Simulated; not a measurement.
# Sn2ZnNa6, a composed functional: a self-consistent calculation at fixed positions

Program: an electronic-structure code (development build), plane waves with its own PAW datasets. The cell is strained, with displaced atoms. It was generated, and needn't be a real material.

## Input

Lengths are in Å, energies in eV and positions fractional. Keys for the starting density, mixing and convergence are left out.

```yaml
crystal:
  lattice:
    - [-0.03412, 5.330759, -0.042554]
    - [4.898033, -2.696789, -0.000215]
    - [1.306265, 0.06356, -9.113823]
  atoms:
    - { symbol: Sn, position: [0.155883, 0.275941, 0.738806] }
    - { symbol: Sn, position: [0.843794, 0.705801, 0.252791] }
    - { symbol: Zn, position: [0.005285, 0.004412, 0.008859] }
    - { symbol: Na, position: [0.471255, 0.939262, 0.727493] }
    - { symbol: Na, position: [0.52489, 0.064724, 0.267354] }
    - { symbol: Na, position: [0.292755, 0.581303, 0.075444] }
    - { symbol: Na, position: [0.695372, 0.422556, 0.933278] }
    - { symbol: Na, position: [0.185134, 0.373108, 0.403971] }
    - { symbol: Na, position: [0.839936, 0.645718, 0.591977] }
kpoints:
  mp_grid: { grid: [3, 3, 1], shift: [0, 0, 0] }
magnetization:
  spin_polarized: false
scf:
  occupations: { method: gaussian, width: 0.1631 }
hamiltonian:
  pseudopotentials: { kind: paw }
  xc: { preset: r2scan0, exx: 0.366 }
basis:
  ecutwfc: 500
```

## Result

The hybrid ran on the mesh above. Its free energy and density were then corrected to a 4×4×2 mesh, by adding the change that an r2SCAN run showed between the two meshes.

- Free energy: -24331.9601 eV per cell, -2703.5511 eV per atom (its zero depends on the PAW datasets)
- Valence electrons: 94
- k-points at the start of the run: 5
- Spin: not polarised

Electrons near each atom are the smooth valence density's integral over a sphere (radii in Å: Sn 1.40, Zn 1.40, Na 1.40). The spheres may overlap, only waves up to 11 Å⁻¹ are summed, and the values aren't ionic charges.

| Atom | Electrons |
|---|---|
| Sn 1 | 12.30 |
| Sn 2 | 12.35 |
| Zn 3 | 11.21 |
| Na 4 | 8.29 |
| Na 5 | 8.29 |
| Na 6 | 8.29 |
| Na 7 | 8.28 |
| Na 8 | 8.25 |
| Na 9 | 8.25 |

Long-wave Fourier components of the smooth valence density, as its integral over the cell times exp(-iG·r), in electrons:

| h k l | d, Å | Re | Im |
|---|---|---|---|
| 0 0 1 | 9.107 | 9.37 | -1.27 |
| 0 1 0 | 4.828 | -4.13 | 0.02 |
| 1 -1 0 | 4.696 | 13.2 | -1.56 |
| 1 0 0 | 4.637 | 9.94 | -1.22 |
| 0 0 2 | 4.554 | -11.4 | -3.14 |
| 0 1 1 | 4.550 | 16.9 | 1.19 |
| 1 0 1 | 4.280 | 7.80 | 0.46 |
| 1 -1 -1 | 4.275 | 8.44 | -0.95 |
| 1 -1 1 | 4.080 | -0.38 | -0.14 |
| 0 1 -1 | 4.029 | -6.75 | -1.72 |
| 1 0 -1 | 3.998 | -4.78 | 0.66 |
| 0 1 2 | 3.585 | 4.06 | -1.29 |
| 1 0 2 | 3.395 | 11.3 | -1.86 |
| 1 -1 -2 | 3.367 | 9.64 | 0.41 |

This state isn't known to be the ground state.
